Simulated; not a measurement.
# S4Zr4As4, PBE: a self-consistent calculation at fixed positions

Program: an electronic-structure code (development build), plane waves with its own PAW datasets. The cell is a known structure type with other elements put in, then strained and with its atoms displaced. It was generated, and needn't be a real material.

## Input

Lengths are in Å, energies in eV and positions fractional. Keys for the starting density, mixing and convergence are left out.

```yaml
crystal:
  lattice:
    - [7.036415, 0.020077, 0.119928]
    - [0.011987, 4.085666, -0.006559]
    - [0.138061, -0.012647, 8.046961]
  atoms:
    - { symbol: S, position: [0.135912, 0.245306, 0.056362] }
    - { symbol: S, position: [0.357625, 0.754581, 0.562447] }
    - { symbol: S, position: [0.626814, 0.226286, 0.434943] }
    - { symbol: S, position: [0.83724, 0.78944, 0.93854] }
    - { symbol: Zr, position: [0.02895, 0.231202, 0.678874] }
    - { symbol: Zr, position: [0.483714, 0.752529, 0.180546] }
    - { symbol: Zr, position: [0.526825, 0.257543, 0.815266] }
    - { symbol: Zr, position: [0.972194, 0.769822, 0.312274] }
    - { symbol: As, position: [0.276429, 0.245855, 0.360317] }
    - { symbol: As, position: [0.249482, 0.732987, 0.860426] }
    - { symbol: As, position: [0.752413, 0.272178, 0.123741] }
    - { symbol: As, position: [0.743403, 0.763041, 0.610988] }
kpoints:
  mp_grid: { grid: [3, 5, 3], shift: [0.5, 0.5, 0.0] }
magnetization:
  spin_polarized: false
scf:
  occupations: { method: gaussian, width: 0.0761 }
  lower_state_search: "off"
hamiltonian:
  pseudopotentials: { kind: paw }
  xc: pbe
basis:
  ecutwfc: 420
```

## Result

- Free energy: -39770.0255 eV per cell, -3314.1688 eV per atom (its zero depends on the PAW datasets)
- Energy extrapolated to zero smearing: -39770.0119 eV per cell
- Valence electrons: 132
- k-points at the start of the run: 23
- Spin: not polarised

Electrons near each atom are the smooth valence density's integral over a sphere (radii in Å: S 1.32, Zr 1.40, As 1.40). The spheres may overlap, only waves up to 11 Å⁻¹ are summed, and the values aren't ionic charges.

| Atom | Electrons |
|---|---|
| S 1 | 5.23 |
| S 2 | 5.27 |
| S 3 | 5.30 |
| S 4 | 5.25 |
| Zr 5 | 9.81 |
| Zr 6 | 9.90 |
| Zr 7 | 9.85 |
| Zr 8 | 9.82 |
| As 9 | 14.12 |
| As 10 | 14.13 |
| As 11 | 14.17 |
| As 12 | 14.13 |

Long-wave Fourier components of the smooth valence density, as its integral over the cell times exp(-iG·r), in electrons:

| h k l | d, Å | Re | Im |
|---|---|---|---|
| 0 0 1 | 8.043 | -0.54 | -0.89 |
| 1 0 0 | 7.033 | -3.47 | 0.97 |
| 1 0 1 | 5.387 | -0.71 | 1.18 |
| 1 0 -1 | 5.207 | -3.88 | -0.85 |
| 0 1 0 | 4.086 | 1.77 | -0.05 |
| 0 0 2 | 4.022 | -11.9 | -0.82 |
| 0 1 -1 | 3.647 | 8.10 | -2.06 |
| 0 1 1 | 3.638 | -14.6 | -1.68 |
| 1 0 2 | 3.544 | 33.5 | 3.53 |
| 1 1 0 | 3.542 | 1.01 | 1.98 |
| 1 -1 0 | 3.524 | 2.78 | 0.18 |
| 2 0 0 | 3.517 | -20.0 | 1.57 |
| 1 0 -2 | 3.441 | -32.8 | 7.64 |
| 2 0 1 | 3.263 | 5.80 | -2.50 |

This state isn't known to be the ground state.
